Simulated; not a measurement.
# Nb4Ti6Ga6, r2SCAN: a self-consistent calculation at fixed positions

Program: an electronic-structure code (development build), plane waves with its own PAW datasets. The cell is a known structure type with other elements put in, at an estimated volume. It was generated, and needn't be a real material.

## Input

Lengths are in Å, energies in eV and positions fractional. Keys for the starting density, mixing and convergence are left out.

```yaml
crystal:
  lattice:
    - [3.816439, 6.610262, 0.0]
    - [-3.816439, 6.610262, 0.0]
    - [0.0, 0.0, 5.276848]
  atoms:
    - { symbol: Nb, position: [0.3333, 0.3334, 0.0] }
    - { symbol: Nb, position: [0.6666, 0.6667, 0.5] }
    - { symbol: Nb, position: [0.6667, 0.6666, 0.0] }
    - { symbol: Nb, position: [0.3334, 0.3333, 0.5] }
    - { symbol: Ti, position: [0.244, 0.756, 0.25] }
    - { symbol: Ti, position: [0.244, 0.0, 0.75] }
    - { symbol: Ti, position: [0.0, 0.244, 0.25] }
    - { symbol: Ti, position: [0.756, 0.244, 0.75] }
    - { symbol: Ti, position: [0.756, 0.0, 0.25] }
    - { symbol: Ti, position: [0.0, 0.756, 0.75] }
    - { symbol: Ga, position: [0.61, 0.39, 0.25] }
    - { symbol: Ga, position: [0.61, 0.0, 0.75] }
    - { symbol: Ga, position: [0.0, 0.61, 0.25] }
    - { symbol: Ga, position: [0.39, 0.61, 0.75] }
    - { symbol: Ga, position: [0.39, 0.0, 0.25] }
    - { symbol: Ga, position: [0.0, 0.39, 0.75] }
kpoints:
  mp_grid: { grid: [3, 3, 4], shift: [0.0, 0.0, 0.0] }
magnetization:
  spin_polarized: false
scf:
  occupations: { method: fermi_dirac }
  lower_state_search: "off"
hamiltonian:
  pseudopotentials: { kind: paw }
  xc: r2scan
basis:
  ecutwfc: 500
```

## Result

- Free energy: -56029.3423 eV per cell, -3501.8339 eV per atom (its zero depends on the PAW datasets)
- Energy extrapolated to zero smearing: -56029.2244 eV per cell
- Valence electrons: 202
- k-points at the start of the run: 14
- Spin: not polarised

Electrons near each atom are the smooth valence density's integral over a sphere (radii in Å: Nb 1.40, Ti 1.40, Ga 1.40). The spheres may overlap, only waves up to 11 Å⁻¹ are summed, and the values aren't ionic charges.

| Atom | Electrons |
|---|---|
| Nb 1 | 11.56 |
| Nb 2 | 11.56 |
| Nb 3 | 11.56 |
| Nb 4 | 11.56 |
| Ti 5 | 10.73 |
| Ti 6 | 10.73 |
| Ti 7 | 10.73 |
| Ti 8 | 10.73 |
| Ti 9 | 10.73 |
| Ti 10 | 10.73 |
| Ga 11 | 12.53 |
| Ga 12 | 12.53 |
| Ga 13 | 12.53 |
| Ga 14 | 12.53 |
| Ga 15 | 12.53 |
| Ga 16 | 12.53 |

Long-wave Fourier components of the smooth valence density, as its integral over the cell times exp(-iG·r), in electrons:

| h k l | d, Å | Re | Im |
|---|---|---|---|
| 0 1 0 | 6.610 | -12.4 | 0.00 |
| 1 0 0 | 6.610 | -12.4 | 0.00 |
| 1 1 0 | 6.610 | -12.4 | 0.00 |
| 1 -1 0 | 3.816 | -9.46 | 0.00 |
| 1 2 0 | 3.816 | -9.46 | 0.00 |
| 2 1 0 | 3.816 | -9.46 | 0.00 |
| 0 2 0 | 3.305 | -4.31 | 0.00 |
| 2 0 0 | 3.305 | -4.31 | 0.00 |
| 2 2 0 | 3.305 | -4.33 | 0.00 |
| 1 -1 1 | 3.092 | -13.4 | 0.00 |
| 1 -1 -1 | 3.092 | 13.4 | 0.00 |
| 1 2 1 | 3.092 | -13.4 | 0.00 |
| 1 2 -1 | 3.092 | 13.4 | 0.00 |
| 2 1 1 | 3.092 | 13.4 | 0.00 |

This state isn't known to be the ground state.
